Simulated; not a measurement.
# Ba2PdP3, r2SCAN: a self-consistent calculation at fixed positions

Program: an electronic-structure code (development build), plane waves with its own PAW datasets. The cell is a known structure type with other elements put in, then strained and with its atoms displaced. It was generated, and needn't be a real material.

## Input

Lengths are in Å, energies in eV and positions fractional. Keys for the starting density, mixing and convergence are left out.

```yaml
crystal:
  lattice:
    - [0.087532, 0.035735, 4.085121]
    - [0.000193, -4.353665, -0.038006]
    - [7.177339, 2.15865, -1.871423]
  atoms:
    - { symbol: Ba, position: [0.362836, 0.353758, 0.695972] }
    - { symbol: Ba, position: [0.645827, 0.634725, 0.301859] }
    - { symbol: Pd, position: [0.010921, 0.960788, 0.013552] }
    - { symbol: P, position: [0.016011, 0.515936, 0.997725] }
    - { symbol: P, position: [0.189676, 0.146574, 0.297243] }
    - { symbol: P, position: [0.830095, 0.855025, 0.675628] }
kpoints:
  mp_grid: { grid: [5, 4, 3], shift: [0.5, 0.0, 0.5] }
magnetization:
  spin_polarized: false
scf:
  occupations: { method: gaussian, width: 0.2545 }
  lower_state_search: "off"
hamiltonian:
  pseudopotentials: { kind: paw }
  xc: r2scan
basis:
  ecutwfc: 500
```

## Result

- Free energy: -21192.2958 eV per cell, -3532.0493 eV per atom (its zero depends on the PAW datasets)
- Energy extrapolated to zero smearing: -21192.2410 eV per cell
- Valence electrons: 53
- k-points at the start of the run: 31
- Spin: not polarised

Electrons near each atom are the smooth valence density's integral over a sphere (radii in Å: Ba 1.40, Pd 1.40, P 1.39). The spheres may overlap, only waves up to 11 Å⁻¹ are summed, and the values aren't ionic charges.

| Atom | Electrons |
|---|---|
| Ba 1 | 7.57 |
| Ba 2 | 7.61 |
| Pd 3 | 18.16 |
| P 4 | 5.59 |
| P 5 | 5.04 |
| P 6 | 4.63 |

Long-wave Fourier components of the smooth valence density, as its integral over the cell times exp(-iG·r), in electrons:

| h k l | d, Å | Re | Im |
|---|---|---|---|
| 0 0 1 | 7.216 | 12.2 | -1.63 |
| 0 1 0 | 4.168 | 7.47 | 3.52 |
| 0 1 -1 | 4.167 | 7.74 | 4.53 |
| 1 0 0 | 3.972 | 12.4 | -1.18 |
| 1 0 -1 | 3.885 | 14.7 | -0.48 |
| 0 0 2 | 3.608 | 4.53 | -2.95 |
| 0 1 1 | 3.229 | 13.2 | 2.17 |
| 0 1 -2 | 3.227 | 12.6 | 6.25 |
| 1 0 1 | 3.180 | 17.0 | -2.28 |
| 1 0 -2 | 3.049 | 16.9 | 1.49 |
| 1 -1 0 | 3.004 | 19.6 | -4.27 |
| 1 1 -1 | 2.952 | 19.4 | 2.84 |
| 1 -1 1 | 2.804 | 4.83 | -4.33 |
| 1 1 0 | 2.763 | 6.66 | 2.32 |

This state isn't known to be the ground state.
